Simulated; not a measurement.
# F6Cs3Bi, PBE: a self-consistent calculation at fixed positions

Program: an electronic-structure code (development build), plane waves with its own PAW datasets. The cell is a known structure type with other elements put in, then strained and with its atoms displaced. It was generated, and needn't be a real material.

## Input

Lengths are in Å, energies in eV and positions fractional. Keys for the starting density, mixing and convergence are left out.

```yaml
crystal:
  lattice:
    - [0.026632, 4.897971, 4.763131]
    - [4.788496, 0.038642, 4.751121]
    - [4.817107, 4.914571, 0.010031]
  atoms:
    - { symbol: F, position: [0.760022, 0.24774, 0.225238] }
    - { symbol: F, position: [0.23561, 0.765402, 0.226767] }
    - { symbol: F, position: [0.240749, 0.762954, 0.769391] }
    - { symbol: F, position: [0.778946, 0.226531, 0.744687] }
    - { symbol: F, position: [0.218829, 0.233198, 0.77929] }
    - { symbol: F, position: [0.770264, 0.769028, 0.226219] }
    - { symbol: Cs, position: [0.489355, 0.508805, 0.484456] }
    - { symbol: Cs, position: [0.247298, 0.241702, 0.261213] }
    - { symbol: Cs, position: [0.731044, 0.766291, 0.747836] }
    - { symbol: Bi, position: [0.996276, 0.99995, 0.988195] }
kpoints:
  mp_grid: { grid: [3, 3, 3], shift: [0.5, 0.0, 0.5] }
magnetization:
  spin_polarized: false
scf:
  occupations: { method: fermi_dirac }
  lower_state_search: "off"
hamiltonian:
  pseudopotentials: { kind: paw }
  xc: pbe
basis:
  ecutwfc: 420
```

## Result

- Free energy: -34267.4705 eV per cell, -3426.7471 eV per atom (its zero depends on the PAW datasets)
- Energy extrapolated to zero smearing: -34267.4705 eV per cell
- Valence electrons: 84
- k-points at the start of the run: 14
- Spin: not polarised

Electrons near each atom are the smooth valence density's integral over a sphere (radii in Å: F 0.96, Cs 1.40, Bi 1.40). The spheres may overlap, only waves up to 11 Å⁻¹ are summed, and the values aren't ionic charges.

| Atom | Electrons |
|---|---|
| F 1 | 6.69 |
| F 2 | 6.69 |
| F 3 | 6.71 |
| F 4 | 6.69 |
| F 5 | 6.71 |
| F 6 | 6.71 |
| Cs 7 | 6.84 |
| Cs 8 | 6.68 |
| Cs 9 | 6.68 |
| Bi 10 | 12.73 |

Long-wave Fourier components of the smooth valence density, as its integral over the cell times exp(-iG·r), in electrons:

| h k l | d, Å | Re | Im |
|---|---|---|---|
| 1 1 1 | 5.581 | 9.64 | 0.47 |
| 0 0 1 | 5.566 | 9.71 | 0.29 |
| 1 0 0 | 5.541 | 9.56 | -0.19 |
| 0 1 0 | 5.522 | 10.1 | 0.32 |
| 1 0 1 | 4.887 | 18.8 | 1.42 |
| 0 1 1 | 4.789 | 18.7 | 3.03 |
| 1 1 0 | 4.752 | 19.1 | -1.23 |
| 1 1 2 | 3.440 | 8.98 | 0.25 |
| 2 1 1 | 3.415 | 8.93 | 1.33 |
| 1 -1 0 | 3.401 | 8.69 | 2.31 |
| 0 1 -1 | 3.399 | 8.83 | -1.16 |
| 1 0 -1 | 3.374 | 8.90 | -1.75 |
| 1 2 1 | 3.373 | 8.55 | 2.66 |
| 2 1 2 | 2.947 | 4.62 | 0.37 |

This state isn't known to be the ground state.
